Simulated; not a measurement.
# Sr2Cl4O8, PBE: a self-consistent calculation at fixed positions

Program: an electronic-structure code (development build), plane waves with its own PAW datasets. The cell is strained, with displaced atoms. It was generated, and needn't be a real material.

## Input

Lengths are in Å, energies in eV and positions fractional. Keys for the starting density, mixing and convergence are left out.

```yaml
crystal:
  lattice:
    - [5.971339, -0.043582, 0.01873]
    - [3.032138, -6.486975, -0.114879]
    - [-0.018727, -0.116503, -6.027082]
  atoms:
    - { symbol: Sr, position: [0.259413, 0.480685, 0.751547] }
    - { symbol: Sr, position: [0.761789, 0.488669, 0.253632] }
    - { symbol: Cl, position: [0.566692, 0.856857, 0.750129] }
    - { symbol: Cl, position: [0.939071, 0.140981, 0.77206] }
    - { symbol: Cl, position: [0.435122, 0.122358, 0.249282] }
    - { symbol: Cl, position: [0.078924, 0.842978, 0.245418] }
    - { symbol: O, position: [0.506271, 0.701349, 0.865706] }
    - { symbol: O, position: [0.015071, 0.320262, 0.910692] }
    - { symbol: O, position: [0.650271, 0.313708, 0.621862] }
    - { symbol: O, position: [0.781189, 0.739048, 0.598317] }
    - { symbol: O, position: [0.526113, 0.278746, 0.108448] }
    - { symbol: O, position: [0.98425, 0.706939, 0.11698] }
    - { symbol: O, position: [0.319515, 0.694454, 0.381062] }
    - { symbol: O, position: [0.196019, 0.268026, 0.397475] }
kpoints:
  mp_grid: { grid: [4, 3, 3], shift: [0.5, 0.5, 0.0] }
magnetization:
  spin_polarized: false
scf:
  occupations: { method: fermi_dirac }
  lower_state_search: "off"
hamiltonian:
  pseudopotentials: { kind: paw }
  xc: pbe
basis:
  ecutwfc: 420
```

## Result

- Free energy: -15935.8319 eV per cell, -1138.2737 eV per atom (its zero depends on the PAW datasets)
- Energy extrapolated to zero smearing: -15935.8094 eV per cell
- Valence electrons: 96
- k-points at the start of the run: 18
- Spin: not polarised

Electrons near each atom are the smooth valence density's integral over a sphere (radii in Å: Sr 1.40, Cl 1.28, O 0.95). The spheres may overlap, only waves up to 11 Å⁻¹ are summed, and the values aren't ionic charges.

| Atom | Electrons |
|---|---|
| Sr 1 | 8.09 |
| Sr 2 | 8.02 |
| Cl 3 | 7.96 |
| Cl 4 | 6.30 |
| Cl 5 | 6.87 |
| Cl 6 | 7.45 |
| O 7 | 5.94 |
| O 8 | 5.56 |
| O 9 | 5.52 |
| O 10 | 5.84 |
| O 11 | 5.66 |
| O 12 | 5.81 |
| O 13 | 5.77 |
| O 14 | 5.67 |

Long-wave Fourier components of the smooth valence density, as its integral over the cell times exp(-iG·r), in electrons:

| h k l | d, Å | Re | Im |
|---|---|---|---|
| 0 1 0 | 6.461 | -13.1 | -0.42 |
| 0 0 1 | 6.024 | 0.62 | -0.20 |
| 1 1 0 | 5.451 | -2.31 | -0.15 |
| 1 0 0 | 5.390 | -2.71 | 0.35 |
| 0 1 1 | 4.493 | -0.18 | -2.59 |
| 0 1 -1 | 4.323 | -0.95 | -0.62 |
| 1 1 1 | 4.062 | 5.69 | -0.30 |
| 1 0 -1 | 4.062 | 8.90 | 3.96 |
| 1 1 -1 | 4.021 | -5.53 | 0.57 |
| 1 0 1 | 3.973 | -2.85 | -2.18 |
| 1 2 0 | 3.518 | -1.99 | 1.00 |
| 1 -1 0 | 3.469 | 1.61 | -0.38 |
| 0 2 0 | 3.231 | -23.5 | 2.55 |
| 1 2 1 | 3.075 | 29.6 | 4.73 |

This state isn't known to be the ground state.
